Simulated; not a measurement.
# CeZn, PBE: a self-consistent calculation at fixed positions

Program: an electronic-structure code (development build), plane waves with its own PAW datasets. The cell is a known structure type with other elements put in, then strained and with its atoms displaced. It was generated, and needn't be a real material.

## Input

Lengths are in Å, energies in eV and positions fractional. Keys for the starting density, mixing and convergence are left out.

```yaml
crystal:
  lattice:
    - [3.857695, 0.045758, 0.042516]
    - [0.045758, 3.80092, 0.037906]
    - [0.042516, 0.037906, 3.762732]
  atoms:
    - { symbol: Ce, position: [0.450603, 0.432398, 0.560368] }
    - { symbol: Zn, position: [0.958209, 0.967869, 0.97859] }
kpoints:
  mp_grid: { grid: [5, 5, 5], shift: [0.0, 0.5, 0.0] }
magnetization:
  spin_polarized: false
scf:
  occupations: { method: fermi_dirac }
  lower_state_search: "off"
hamiltonian:
  pseudopotentials: { kind: paw }
  xc: pbe
basis:
  ecutwfc: 420
```

## Result

- Free energy: -9894.8474 eV per cell, -4947.4237 eV per atom (its zero depends on the PAW datasets)
- Energy extrapolated to zero smearing: -9894.7174 eV per cell
- Valence electrons: 24
- k-points at the start of the run: 63
- Spin: not polarised

Electrons near each atom are the smooth valence density's integral over a sphere (radii in Å: Ce 1.40, Zn 1.40). The spheres may overlap, only waves up to 11 Å⁻¹ are summed, and the values aren't ionic charges.

| Atom | Electrons |
|---|---|
| Ce 1 | 9.29 |
| Zn 2 | 11.17 |

Long-wave Fourier components of the smooth valence density, as its integral over the cell times exp(-iG·r), in electrons:

| h k l | d, Å | Re | Im |
|---|---|---|---|
| 1 0 0 | 3.856 | 3.10 | 0.51 |
| 0 1 0 | 3.800 | 3.55 | -0.72 |
| 0 0 1 | 3.761 | 3.58 | 3.62 |
| 1 1 0 | 2.739 | 9.97 | 6.13 |
| 1 0 1 | 2.723 | 11.1 | 2.82 |
| 0 1 1 | 2.700 | 11.2 | 2.78 |
| 1 -1 0 | 2.675 | 11.5 | 0.06 |
| 1 0 -1 | 2.663 | 10.6 | 3.30 |
| 0 1 -1 | 2.647 | 10.3 | 3.09 |
| 1 1 1 | 2.246 | 3.41 | 3.04 |
| 1 1 -1 | 2.183 | 5.40 | 0.15 |
| 1 -1 1 | 2.182 | 4.65 | 2.38 |
| 1 -1 -1 | 2.179 | 4.58 | -1.09 |
| 2 0 0 | 1.928 | 6.41 | 3.86 |

This state isn't known to be the ground state.
